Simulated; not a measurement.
# Cl6Ti2Cs2, PBE with spin-orbit coupling: a self-consistent calculation at fixed positions

Program: an electronic-structure code (development build), plane waves with its own PAW datasets. The cell is a known structure type with other elements put in, at an estimated volume. It was generated, and needn't be a real material.

## Input

Lengths are in Å, energies in eV and positions fractional. Keys for the starting density, mixing and convergence are left out.

```yaml
crystal:
  lattice:
    - [3.685517, 6.383502, 0.0]
    - [-3.685517, 6.383502, 0.0]
    - [0.0, 0.0, 6.120384]
  atoms:
    - { symbol: Cl, position: [0.163, 0.163, 0.25] }
    - { symbol: Cl, position: [0.837, 0.326, 0.75] }
    - { symbol: Cl, position: [0.674, 0.163, 0.25] }
    - { symbol: Cl, position: [0.837, 0.837, 0.75] }
    - { symbol: Cl, position: [0.163, 0.674, 0.25] }
    - { symbol: Cl, position: [0.326, 0.837, 0.75] }
    - { symbol: Ti, position: [0.0, 0.0, 0.0] }
    - { symbol: Ti, position: [0.0, 0.0, 0.5] }
    - { symbol: Cs, position: [0.3333, 0.3334, 0.75] }
    - { symbol: Cs, position: [0.6666, 0.6667, 0.25] }
kpoints:
  mp_grid: { grid: [3, 3, 3], shift: [0.0, 0.0, 0.5] }
magnetization:
  noncollinear: true
  spin_orbit: true
scf:
  occupations: { method: gaussian, width: 0.2748 }
hamiltonian:
  pseudopotentials: { kind: paw_fr }
  xc: pbe
basis:
  ecutwfc: 420
```

## Result

- Free energy: -22843.0106 eV per cell, -2284.3011 eV per atom (its zero depends on the PAW datasets)
- Energy extrapolated to zero smearing: -22842.7470 eV per cell
- Valence electrons: 84
- k-points at the start of the run: 8
- Spin: spinor wavefunctions, with every site's spin moment under 0.01 μB

Electrons near each atom are the smooth valence density's integral over a sphere (radii in Å: Cl 1.28, Ti 1.40, Cs 1.40). The spheres may overlap, only waves up to 11 Å⁻¹ are summed, and the values aren't ionic charges.

| Atom | Electrons |
|---|---|
| Cl 1 | 6.23 |
| Cl 2 | 6.23 |
| Cl 3 | 6.23 |
| Cl 4 | 6.23 |
| Cl 5 | 6.23 |
| Cl 6 | 6.23 |
| Ti 7 | 10.74 |
| Ti 8 | 10.74 |
| Cs 9 | 6.68 |
| Cs 10 | 6.68 |

Long-wave Fourier components of the smooth valence density, as its integral over the cell times exp(-iG·r), in electrons:

| h k l | d, Å | Re | Im |
|---|---|---|---|
| 0 1 0 | 6.383 | 21.1 | 0.00 |
| 1 0 0 | 6.383 | 21.1 | 0.00 |
| 1 1 0 | 6.383 | 21.1 | 0.00 |
| 0 1 1 | 4.418 | 0.52 | 0.00 |
| 0 1 -1 | 4.418 | -0.52 | 0.00 |
| 1 0 1 | 4.418 | 0.52 | 0.00 |
| 1 0 -1 | 4.418 | -0.52 | 0.00 |
| 1 1 1 | 4.418 | -0.53 | 0.00 |
| 1 1 -1 | 4.418 | 0.53 | 0.00 |
| 1 -1 0 | 3.686 | 16.2 | 0.01 |
| 1 2 0 | 3.686 | 16.2 | 0.00 |
| 2 1 0 | 3.686 | 16.2 | 0.00 |
| 0 2 0 | 3.192 | 0.54 | 0.00 |
| 2 0 0 | 3.192 | 0.54 | 0.00 |

A later search on this cell and these settings reached a state 65 meV per atom lower, so the state above isn't the ground state.
